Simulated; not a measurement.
# TiN2C2S2, PBE: a self-consistent calculation at fixed positions

Program: an electronic-structure code (development build), plane waves with its own PAW datasets. The cell is a known structure type with other elements put in, then strained and with its atoms displaced. It was generated, and needn't be a real material.

## Input

Lengths are in Å, energies in eV and positions fractional. Keys for the starting density, mixing and convergence are left out.

```yaml
crystal:
  lattice:
    - [0.012356, 3.645767, -0.084608]
    - [5.248218, -1.805639, 0.123997]
    - [1.505414, 0.135901, -6.080337]
  atoms:
    - { symbol: Ti, position: [0.986147, 0.997745, 0.008299] }
    - { symbol: "N", position: [0.859729, 0.719447, 0.822213] }
    - { symbol: "N", position: [0.141469, 0.293174, 0.170828] }
    - { symbol: C, position: [0.749895, 0.513983, 0.772497] }
    - { symbol: C, position: [0.24778, 0.493525, 0.23189] }
    - { symbol: S, position: [0.640413, 0.264696, 0.718129] }
    - { symbol: S, position: [0.346932, 0.747589, 0.266148] }
kpoints:
  mp_grid: { grid: [5, 4, 3], shift: [0.0, 0.0, 0.0] }
magnetization:
  spin_polarized: true
  magnetic_field: -11.49
scf:
  occupations: { method: fermi_dirac, width: 0.029 }
hamiltonian:
  pseudopotentials: { kind: paw }
  xc: pbe
basis:
  ecutwfc: 420
```

## Result

- Free energy: -5571.4443 eV per cell, -795.9206 eV per atom (its zero depends on the PAW datasets)
- Energy extrapolated to zero smearing: -5571.4406 eV per cell
- Valence electrons: 42
- k-points at the start of the run: 31
- Spin: collinear
- Total spin moment of the cell: about -1.8 μB

Electrons near each atom are the smooth valence density's integral over a sphere (radii in Å: Ti 1.40, N 1.02, C 1.06, S 1.32). The spheres may overlap, only waves up to 11 Å⁻¹ are summed, and the values aren't ionic charges. The spin moments are the program's own, from other spheres that don't overlap.

| Atom | Electrons | Spin moment, μB |
|---|---|---|
| Ti 1 | 10.99 | -0.94 |
| N 2 | 5.34 | 0.02 |
| N 3 | 5.33 | 0.02 |
| C 4 | 5.21 | -0.03 |
| C 5 | 5.24 | -0.04 |
| S 6 | 6.16 | 0.00 |
| S 7 | 6.27 | 0.00 |

Long-wave Fourier components of the smooth valence density, as its integral over the cell times exp(-iG·r), in electrons:

| h k l | d, Å | Re | Im |
|---|---|---|---|
| 0 0 1 | 6.098 | 13.9 | -0.53 |
| 0 1 0 | 5.120 | 0.84 | 0.39 |
| 0 1 1 | 4.445 | 7.92 | -0.07 |
| 0 1 -1 | 3.547 | 7.15 | 0.77 |
| 1 -1 0 | 3.437 | 8.05 | 0.40 |
| 1 0 0 | 3.428 | 8.97 | 0.52 |
| 1 0 1 | 3.151 | -3.86 | -0.11 |
| 0 0 2 | 3.049 | -6.12 | -1.34 |
| 1 -1 -1 | 3.038 | -2.96 | 0.59 |
| 1 -1 1 | 2.952 | 22.0 | 1.09 |
| 0 1 2 | 2.925 | 5.74 | -0.94 |
| 1 0 -1 | 2.849 | 21.7 | 0.86 |
| 0 2 1 | 2.577 | 7.27 | -0.22 |
| 0 2 0 | 2.560 | 0.89 | 0.74 |

This state isn't known to be the ground state.
